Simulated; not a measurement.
# OHN, a composed functional: a self-consistent calculation at fixed positions

Program: an electronic-structure code (development build), plane waves with its own PAW datasets. The system is an isolated atom, molecule or cluster in a periodic box.

## Input

Lengths are in Å, energies in eV and positions fractional. Keys for the starting density, mixing and convergence are left out.

```yaml
crystal:
  lattice:
    - [9.26789, 0.0, 0.0]
    - [0.0, 9.26789, 0.0]
    - [0.0, 0.0, 9.26789]
  atoms:
    - { symbol: O, position: [0.5, 0.5, 0.5] }
    - { symbol: H, position: [0.5, 0.5, 0.604316769] }
    - { symbol: "N", position: [0.5, 0.5, 0.379051239] }
kpoints:
  mp_grid: { grid: [1, 1, 1], shift: [0, 0, 0] }
magnetization:
  spin_polarized: false
scf:
  occupations: { method: gaussian, width: 0.14 }
hamiltonian:
  pseudopotentials: { kind: paw }
  xc:
    exchange: pbe
    correlation: pbe
    exx: { coeff: 0.161, omega: 0.153 }
basis:
  ecutwfc: 420
```

## Result

- Free energy: -959.2223 eV per cell, -319.7408 eV per atom (its zero depends on the PAW datasets)
- Valence electrons: 12
- Spin: not polarised

Electrons near each atom are the smooth valence density's integral over a sphere (radii in Å: O 0.95, H 0.66, N 1.02). The spheres may overlap, only waves up to 11 Å⁻¹ are summed, and the values aren't ionic charges.

| Atom | Electrons |
|---|---|
| O 1 | 6.45 |
| H 2 | 0.96 |
| N 3 | 5.74 |

Long-wave Fourier components of the smooth valence density, as its integral over the cell times exp(-iG·r), in electrons:

| h k l | d, Å | Re | Im |
|---|---|---|---|
| 0 0 1 | 9.268 | -9.92 | -3.15 |
| 0 1 0 | 9.268 | -11.5 | 0.00 |
| 1 0 0 | 9.268 | -11.5 | 0.00 |
| 0 1 1 | 6.553 | 9.49 | 2.97 |
| 0 1 -1 | 6.553 | 9.49 | -2.97 |
| 1 0 1 | 6.553 | 9.49 | 2.97 |
| 1 0 -1 | 6.553 | 9.49 | -2.97 |
| 1 1 0 | 6.553 | 10.9 | 0.00 |
| 1 -1 0 | 6.553 | 10.9 | 0.00 |
| 1 1 1 | 5.351 | -9.10 | -2.81 |
| 1 1 -1 | 5.351 | -9.10 | 2.81 |
| 1 -1 1 | 5.351 | -9.10 | -2.81 |
| 1 -1 -1 | 5.351 | -9.10 | 2.81 |
| 0 0 2 | 4.634 | 5.49 | 3.68 |

This state isn't known to be the ground state.
